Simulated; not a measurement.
# CdMn, PBEsol with spin-orbit coupling: a self-consistent calculation at fixed positions

Program: an electronic-structure code (development build), plane waves with its own PAW datasets. The cell is a known structure type with other elements put in, at an estimated volume. It was generated, and needn't be a real material.

## Input

Lengths are in Å, energies in eV and positions fractional. Keys for the starting density, mixing and convergence are left out.

```yaml
crystal:
  lattice:
    - [0.0, 2.67455341, 2.67455341]
    - [2.67455341, 0.0, 2.67455341]
    - [2.67455341, 2.67455341, 0.0]
  atoms:
    - { symbol: Cd, position: [0.5, 0.5, 0.5] }
    - { symbol: Mn, position: [0.0, 0.0, 0.0], spin: 4.5, spin_axis: [-0.98039, 0.13494, -0.14363] }
kpoints:
  mp_grid: { grid: [6, 6, 6], shift: [0.0, 0.0, 0.0] }
magnetization:
  noncollinear: true
  spin_orbit: true
scf:
  occupations: { method: fermi_dirac }
hamiltonian:
  pseudopotentials: { kind: paw_fr }
  xc: pbesol
basis:
  ecutwfc: 420
```

## Result

- Free energy: -12053.9372 eV per cell, -6026.9686 eV per atom (its zero depends on the PAW datasets)
- Energy extrapolated to zero smearing: -12053.9001 eV per cell
- Valence electrons: 35
- k-points at the start of the run: 112
- Spin: spinor wavefunctions
- Total spin moment of the cell: about (-3.5, 0.5, -0.5) μB

Electrons near each atom are the smooth valence density's integral over a sphere (radii in Å: Cd 1.40, Mn 1.40). The spheres may overlap, only waves up to 11 Å⁻¹ are summed, and the values aren't ionic charges. The spin moments are the program's own, under a smooth weight round each atom that overlaps its neighbours', so an atom can show some of a neighbour's spin and they needn't add up to the total.

| Atom | Electrons | Spin moment (x, y, z), μB |
|---|---|---|
| Cd 1 | 18.97 | -0.02, 0.00, 0.00 |
| Mn 2 | 14.16 | -3.27, 0.45, -0.48 |

Long-wave Fourier components of the smooth valence density, as its integral over the cell times exp(-iG·r), in electrons:

| h k l | d, Å | Re | Im |
|---|---|---|---|
| 0 0 1 | 3.088 | -3.17 | 0.00 |
| 0 1 0 | 3.088 | -3.17 | 0.00 |
| 1 0 0 | 3.088 | -3.17 | 0.00 |
| 1 1 1 | 3.088 | -3.17 | 0.00 |
| 0 1 1 | 2.675 | 21.9 | 0.00 |
| 1 0 1 | 2.675 | 21.9 | 0.00 |
| 1 1 0 | 2.675 | 21.9 | 0.00 |
| 1 2 1 | 1.891 | 15.7 | 0.00 |
| 2 1 1 | 1.891 | 15.7 | 0.00 |
| 0 1 -1 | 1.891 | 15.7 | 0.00 |
| 1 0 -1 | 1.891 | 15.7 | 0.00 |
| 1 1 2 | 1.891 | 15.7 | 0.00 |
| 1 -1 0 | 1.891 | 15.7 | 0.00 |
| 0 1 2 | 1.613 | -0.80 | 0.00 |

This state isn't known to be the ground state.
